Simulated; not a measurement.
# Sc2Rh6, PBE: a self-consistent calculation at fixed positions

Program: an electronic-structure code (development build), plane waves with its own PAW datasets. The cell is strained, with displaced atoms. It was generated, and needn't be a real material.

## Input

Lengths are in Å, energies in eV and positions fractional. Keys for the starting density, mixing and convergence are left out.

```yaml
crystal:
  lattice:
    - [7.909406, 0.150152, -0.096605]
    - [0.075076, 3.950268, -0.052059]
    - [-0.048302, -0.052059, 4.122645]
  atoms:
    - { symbol: Sc, position: [0.011023, 0.995662, 0.999713] }
    - { symbol: Sc, position: [0.510584, 0.062575, 0.974671] }
    - { symbol: Rh, position: [0.974605, 0.541931, 0.529326] }
    - { symbol: Rh, position: [0.516214, 0.473583, 0.491711] }
    - { symbol: Rh, position: [0.264828, 0.989194, 0.487229] }
    - { symbol: Rh, position: [0.737491, 0.090909, 0.471488] }
    - { symbol: Rh, position: [0.2702, 0.539018, 0.018807] }
    - { symbol: Rh, position: [0.733194, 0.581185, 0.986494] }
kpoints:
  mp_grid: { grid: [3, 5, 5], shift: [0.5, 0.5, 0.0] }
magnetization:
  spin_polarized: false
scf:
  occupations: { method: fermi_dirac }
  lower_state_search: "off"
hamiltonian:
  pseudopotentials: { kind: paw }
  xc: pbe
basis:
  ecutwfc: 420
```

## Result

- Free energy: -42691.9295 eV per cell, -5336.4912 eV per atom (its zero depends on the PAW datasets)
- Energy extrapolated to zero smearing: -42691.7920 eV per cell
- Valence electrons: 124
- k-points at the start of the run: 38
- Spin: not polarised

Electrons near each atom are the smooth valence density's integral over a sphere (radii in Å: Sc 1.40, Rh 1.40). The spheres may overlap, only waves up to 11 Å⁻¹ are summed, and the values aren't ionic charges.

| Atom | Electrons |
|---|---|
| Sc 1 | 9.65 |
| Sc 2 | 9.98 |
| Rh 3 | 16.17 |
| Rh 4 | 16.51 |
| Rh 5 | 16.17 |
| Rh 6 | 16.45 |
| Rh 7 | 16.21 |
| Rh 8 | 16.32 |

Long-wave Fourier components of the smooth valence density, as the integral over the cell of the density times exp(-iG·r), in electrons:

| h k l | d, Å | Re | Im |
|---|---|---|---|
| 1 0 0 | 7.904 | -6.51 | 4.13 |
| 0 0 1 | 4.121 | -10.2 | -0.81 |
| 2 0 0 | 3.952 | -10.3 | 0.23 |
| 0 1 0 | 3.947 | -10.3 | 1.83 |
| 1 0 -1 | 3.689 | 1.20 | -5.05 |
| 1 0 1 | 3.620 | -2.09 | -0.87 |
| 1 1 0 | 3.586 | 5.79 | 3.73 |
| 1 -1 0 | 3.479 | -2.73 | -11.3 |
| 0 1 -1 | 2.887 | -4.84 | 11.6 |
| 2 0 -1 | 2.886 | -7.38 | -7.89 |
| 2 1 0 | 2.847 | -9.95 | -6.50 |
| 2 0 1 | 2.820 | -7.67 | 2.52 |
| 0 1 1 | 2.815 | -7.28 | 6.76 |
| 1 1 -1 | 2.751 | -6.24 | 6.78 |

This state isn't known to be the ground state.
